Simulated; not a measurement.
# VB2, HSE06: a self-consistent calculation at fixed positions

Program: an electronic-structure code (development build), plane waves with its own PAW datasets. The cell matches entry 2107290 of the Crystallography Open Database, at 0.995 times its volume per atom.

## Input

Lengths are in Å, energies in eV and positions fractional. Keys for the starting density, mixing and convergence are left out.

```yaml
crystal:
  lattice:
    - [2.99293144, 0.0, 0.0]
    - [-1.49646572, 2.59195031, 0.0]
    - [0.0, 0.0, 3.0511387]
  atoms:
    - { symbol: V, position: [0.0, 0.0, 0.0], spin: 2.0 }
    - { symbol: B, position: [0.33333, 0.66666, 0.5], spin: 0.0 }
    - { symbol: B, position: [0.66667, 0.33333, 0.5], spin: 0.0 }
kpoints:
  mp_grid: { grid: [7, 7, 6], shift: [0, 0, 0] }
magnetization:
  spin_polarized: true
scf:
  occupations: { method: fermi_dirac }
hamiltonian:
  pseudopotentials: { kind: paw }
  xc: hse06
basis:
  ecutwfc: 420
```

## Result

- Free energy: -3225.3271 eV per cell, -1075.1090 eV per atom (its zero depends on the PAW datasets)
- Energy extrapolated to zero smearing: -3225.3131 eV per cell
- Valence electrons: 19
- k-points at the start of the run: 32
- Spin: collinear, with every site's spin moment under 0.01 μB

Electrons near each atom are the smooth valence density's integral over a sphere (radii in Å: V 1.40, B 1.15). The spheres may overlap, only waves up to 11 Å⁻¹ are summed, and the values aren't ionic charges.

| Atom | Electrons |
|---|---|
| V 1 | 12.85 |
| B 2 | 3.55 |
| B 3 | 3.55 |

Long-wave Fourier components of the smooth valence density, as its integral over the cell times exp(-iG·r), in electrons:

| h k l | d, Å | Re | Im |
|---|---|---|---|
| 0 0 1 | 3.051 | 5.57 | 0.00 |
| 0 1 0 | 2.592 | 6.26 | 0.00 |
| 1 0 0 | 2.592 | 6.26 | 0.00 |
| 1 -1 0 | 2.592 | 6.26 | 0.00 |
| 0 1 1 | 1.975 | 6.06 | 0.00 |
| 0 1 -1 | 1.975 | 6.06 | 0.00 |
| 1 0 1 | 1.975 | 6.06 | 0.00 |
| 1 0 -1 | 1.975 | 6.06 | 0.00 |
| 1 -1 1 | 1.975 | 6.06 | 0.00 |
| 1 -1 -1 | 1.975 | 6.06 | 0.00 |
| 0 0 2 | 1.526 | 3.99 | 0.00 |
| 1 1 0 | 1.496 | 3.71 | 0.00 |
| 1 -2 0 | 1.496 | 3.71 | 0.00 |
| 2 -1 0 | 1.496 | 3.71 | 0.00 |

This state isn't known to be the ground state.
